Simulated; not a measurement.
# Hg4Br4Ag8, PBE: a self-consistent calculation at fixed positions

Program: an electronic-structure code (development build), plane waves with its own PAW datasets. The cell is a known structure type with other elements put in, then strained and with its atoms displaced. It was generated, and needn't be a real material.

## Input

Lengths are in Å, energies in eV and positions fractional. Keys for the starting density, mixing and convergence are left out.

```yaml
crystal:
  lattice:
    - [9.459062, 0.002578, 0.014727]
    - [0.001246, 4.577124, -0.001061]
    - [0.014388, -0.002146, 9.233968]
  atoms:
    - { symbol: Hg, position: [0.251876, 0.497705, 0.769175] }
    - { symbol: Hg, position: [0.745048, 0.491661, 0.232198] }
    - { symbol: Br, position: [0.247634, 0.999881, 0.990794] }
    - { symbol: Br, position: [0.756493, 0.014458, 0.013617] }
    - { symbol: Br, position: [0.247845, 0.010775, 0.485133] }
    - { symbol: Br, position: [0.749432, 0.993369, 0.516858] }
    - { symbol: Ag, position: [0.069318, 0.9986, 0.204436] }
    - { symbol: Ag, position: [0.418508, 0.989097, 0.209295] }
    - { symbol: Ag, position: [0.577154, 0.010152, 0.793225] }
    - { symbol: Ag, position: [0.92041, 0.004555, 0.795444] }
    - { symbol: Ag, position: [0.004151, 0.499182, 0.746165] }
    - { symbol: Ag, position: [0.493839, 0.501613, 0.74746] }
    - { symbol: Ag, position: [0.507301, 0.496854, 0.249831] }
    - { symbol: Ag, position: [0.999692, 0.495711, 0.249382] }
    - { symbol: Hg, position: [0.004748, 0.491604, 0.504242] }
    - { symbol: Hg, position: [0.503841, 0.503426, 0.503417] }
kpoints:
  mp_grid: { grid: [2, 4, 2], shift: [0.5, 0.5, 0.5] }
magnetization:
  spin_polarized: false
scf:
  occupations: { method: fermi_dirac }
  lower_state_search: "off"
hamiltonian:
  pseudopotentials: { kind: paw }
  xc: pbe
basis:
  ecutwfc: 420
```

## Result

- Free energy: -127098.9357 eV per cell, -7943.6835 eV per atom (its zero depends on the PAW datasets)
- Energy extrapolated to zero smearing: -127098.8360 eV per cell
- Valence electrons: 260
- k-points at the start of the run: 8
- Spin: not polarised

Electrons near each atom are the smooth valence density's integral over a sphere (radii in Å: Hg 1.40, Br 1.40, Ag 1.40). The spheres may overlap, only waves up to 11 Å⁻¹ are summed, and the values aren't ionic charges.

| Atom | Electrons |
|---|---|
| Hg 1 | 18.89 |
| Hg 2 | 18.89 |
| Br 3 | 6.07 |
| Br 4 | 6.08 |
| Br 5 | 5.99 |
| Br 6 | 5.99 |
| Ag 7 | 18.17 |
| Ag 8 | 18.12 |
| Ag 9 | 18.12 |
| Ag 10 | 18.14 |
| Ag 11 | 18.68 |
| Ag 12 | 18.72 |
| Ag 13 | 18.66 |
| Ag 14 | 18.55 |
| Hg 15 | 18.92 |
| Hg 16 | 18.91 |

Long-wave Fourier components of the smooth valence density, as its integral over the cell times exp(-iG·r), in electrons:

| h k l | d, Å | Re | Im |
|---|---|---|---|
| 1 0 0 | 9.459 | 0.13 | 0.18 |
| 0 0 1 | 9.234 | -14.5 | 0.71 |
| 1 0 1 | 6.618 | 7.30 | 0.01 |
| 1 0 -1 | 6.597 | -5.55 | 0.49 |
| 2 0 0 | 4.729 | 79.7 | -1.60 |
| 0 0 2 | 4.617 | -96.8 | -2.68 |
| 0 1 0 | 4.577 | -45.1 | -3.01 |
| 2 0 1 | 4.215 | -27.4 | 2.13 |
| 2 0 -1 | 4.204 | -23.9 | 2.31 |
| 1 0 2 | 4.154 | -3.37 | -1.41 |
| 1 0 -2 | 4.144 | 5.70 | 0.90 |
| 1 1 0 | 4.121 | 3.11 | -0.92 |
| 1 -1 0 | 4.119 | -0.29 | 2.63 |
| 0 1 -1 | 4.102 | 42.8 | 0.86 |

This state isn't known to be the ground state.
